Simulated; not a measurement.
# Na6N3, PBEsol: a self-consistent calculation at fixed positions

Program: an electronic-structure code (development build), plane waves with its own PAW datasets. The cell is a known structure type with other elements put in, at an estimated volume. It was generated, and needn't be a real material.

## Input

Lengths are in Å, energies in eV and positions fractional. Keys for the starting density, mixing and convergence are left out.

```yaml
crystal:
  lattice:
    - [2.823423, 4.890296, 0.0]
    - [-2.823411, 4.890296, 0.0]
    - [0.0, 0.0, 5.25522]
  atoms:
    - { symbol: Na, position: [0.333, 0.667, 0.2491] }
    - { symbol: Na, position: [0.0, 0.333, 0.2491] }
    - { symbol: Na, position: [0.667, 0.0, 0.2491] }
    - { symbol: Na, position: [0.0, 0.667, 0.7509] }
    - { symbol: Na, position: [0.667, 0.333, 0.7509] }
    - { symbol: Na, position: [0.333, 0.0, 0.7509] }
    - { symbol: "N", position: [0.3333, 0.3334, 0.5] }
    - { symbol: "N", position: [0.6667, 0.6666, 0.5] }
    - { symbol: "N", position: [0.0, 0.0, 0.0] }
kpoints:
  mp_grid: { grid: [4, 4, 4], shift: [0.0, 0.0, 0.0] }
magnetization:
  spin_polarized: false
scf:
  occupations: { method: fermi_dirac, width: 0.0112 }
  lower_state_search: "off"
hamiltonian:
  pseudopotentials: { kind: paw }
  xc: pbesol
basis:
  ecutwfc: 420
```

## Result

- Free energy: -9985.0538 eV per cell, -1109.4504 eV per atom (its zero depends on the PAW datasets)
- Energy extrapolated to zero smearing: -9985.0515 eV per cell
- Valence electrons: 69
- k-points at the start of the run: 24
- Spin: not polarised

Electrons near each atom are the smooth valence density's integral over a sphere (radii in Å: Na 1.40, N 1.02). The spheres may overlap, only waves up to 11 Å⁻¹ are summed, and the values aren't ionic charges.

| Atom | Electrons |
|---|---|
| Na 1 | 8.56 |
| Na 2 | 8.56 |
| Na 3 | 8.56 |
| Na 4 | 8.56 |
| Na 5 | 8.56 |
| Na 6 | 8.56 |
| N 7 | 4.48 |
| N 8 | 4.48 |
| N 9 | 4.56 |

Long-wave Fourier components of the smooth valence density, as its integral over the cell times exp(-iG·r), in electrons:

| h k l | d, Å | Re | Im |
|---|---|---|---|
| 0 0 1 | 5.255 | -4.36 | 0.00 |
| 1 1 0 | 4.890 | 0.14 | 0.00 |
| 1 0 0 | 4.890 | 0.14 | 0.00 |
| 0 1 0 | 4.890 | 0.13 | 0.00 |
| 1 1 1 | 3.580 | 8.08 | 0.00 |
| 1 1 -1 | 3.580 | 8.08 | 0.00 |
| 1 0 1 | 3.580 | 8.08 | 0.00 |
| 1 0 -1 | 3.580 | 8.08 | 0.00 |
| 0 1 1 | 3.580 | 8.09 | 0.00 |
| 0 1 -1 | 3.580 | 8.09 | 0.00 |
| 2 1 0 | 2.823 | -9.74 | 0.00 |
| 1 2 0 | 2.823 | -9.74 | 0.00 |
| 1 -1 0 | 2.823 | -9.74 | 0.00 |
| 0 0 2 | 2.628 | -29.2 | 0.00 |

This state isn't known to be the ground state.
